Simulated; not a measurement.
# CAsCl6F6Si2, r2SCAN: a self-consistent calculation at fixed positions

Program: an electronic-structure code (development build), plane waves with its own PAW datasets. The cell is a crystal's, with a point defect. It was generated, and needn't be a real material.

## Input

Lengths are in Å, energies in eV and positions fractional. Keys for the starting density, mixing and convergence are left out.

```yaml
crystal:
  lattice:
    - [5.977963, 4.75922, -0.046681]
    - [6.05147, -4.85044, -0.058356]
    - [0.36139, -0.010054, -6.338636]
  atoms:
    - { symbol: C, position: [0.35726, 0.354588, 0.238855] }
    - { symbol: As, position: [0.644241, 0.644245, 0.763663] }
    - { symbol: Cl, position: [0.300943, 0.948855, 0.187678] }
    - { symbol: Cl, position: [0.049486, 0.695444, 0.801338] }
    - { symbol: Cl, position: [0.701425, 0.052351, 0.81424] }
    - { symbol: Cl, position: [0.953402, 0.302445, 0.197811] }
    - { symbol: F, position: [0.370592, 0.366427, 0.019104] }
    - { symbol: F, position: [0.63256, 0.626756, 0.972828] }
    - { symbol: Cl, position: [0.170213, 0.169716, 0.640563] }
    - { symbol: Cl, position: [0.82725, 0.826354, 0.364806] }
    - { symbol: Si, position: [0.195079, 0.19474, 0.311797] }
    - { symbol: Si, position: [0.812631, 0.801517, 0.685559] }
    - { symbol: F, position: [0.521765, 0.294114, 0.313003] }
    - { symbol: F, position: [0.706193, 0.47705, 0.685426] }
    - { symbol: F, position: [0.477343, 0.715368, 0.682675] }
    - { symbol: F, position: [0.288212, 0.524934, 0.314359] }
kpoints:
  mp_grid: { grid: [3, 3, 3], shift: [0.0, 0.5, 0.5] }
magnetization:
  spin_polarized: false
scf:
  occupations: { method: fermi_dirac }
  lower_state_search: "off"
hamiltonian:
  pseudopotentials: { kind: paw }
  xc: r2scan
basis:
  ecutwfc: 500
```

## Result

- Free energy: -17746.3946 eV per cell, -1109.1497 eV per atom (its zero depends on the PAW datasets)
- Energy extrapolated to zero smearing: -17746.2965 eV per cell
- Valence electrons: 111
- k-points at the start of the run: 14
- Spin: not polarised

Electrons near each atom are the smooth valence density's integral over a sphere (radii in Å: C 1.06, As 1.40, Cl 1.28, F 0.96, Si 1.40). The spheres may overlap, only waves up to 11 Å⁻¹ are summed, and the values aren't ionic charges.

| Atom | Electrons |
|---|---|
| C 1 | 5.17 |
| As 2 | 22.95 |
| Cl 3 | 6.27 |
| Cl 4 | 6.35 |
| Cl 5 | 6.27 |
| Cl 6 | 6.32 |
| F 7 | 6.82 |
| F 8 | 7.59 |
| Cl 9 | 6.27 |
| Cl 10 | 6.31 |
| Si 11 | 4.24 |
| Si 12 | 4.82 |
| F 13 | 6.87 |
| F 14 | 7.35 |
| F 15 | 7.35 |
| F 16 | 6.80 |

Long-wave Fourier components of the smooth valence density, as its integral over the cell times exp(-iG·r), in electrons:

| h k l | d, Å | Re | Im |
|---|---|---|---|
| 0 1 0 | 7.557 | -20.4 | 8.00 |
| 1 0 0 | 7.447 | -20.0 | 8.01 |
| 0 0 1 | 6.335 | 2.34 | 10.3 |
| 1 1 0 | 6.002 | -5.80 | -9.41 |
| 0 1 1 | 4.961 | -30.3 | -5.70 |
| 1 0 1 | 4.921 | -31.3 | -5.14 |
| 1 -1 0 | 4.804 | 32.8 | -0.44 |
| 0 1 -1 | 4.755 | 21.7 | 5.42 |
| 1 0 -1 | 4.735 | 21.0 | 6.29 |
| 1 1 1 | 4.507 | 21.9 | -2.89 |
| 1 1 -1 | 4.221 | -22.3 | 1.80 |
| 1 -1 -1 | 3.832 | 0.60 | -9.24 |
| 1 -1 1 | 3.824 | 1.27 | 8.60 |
| 0 2 0 | 3.779 | -10.7 | -8.32 |

This state isn't known to be the ground state.
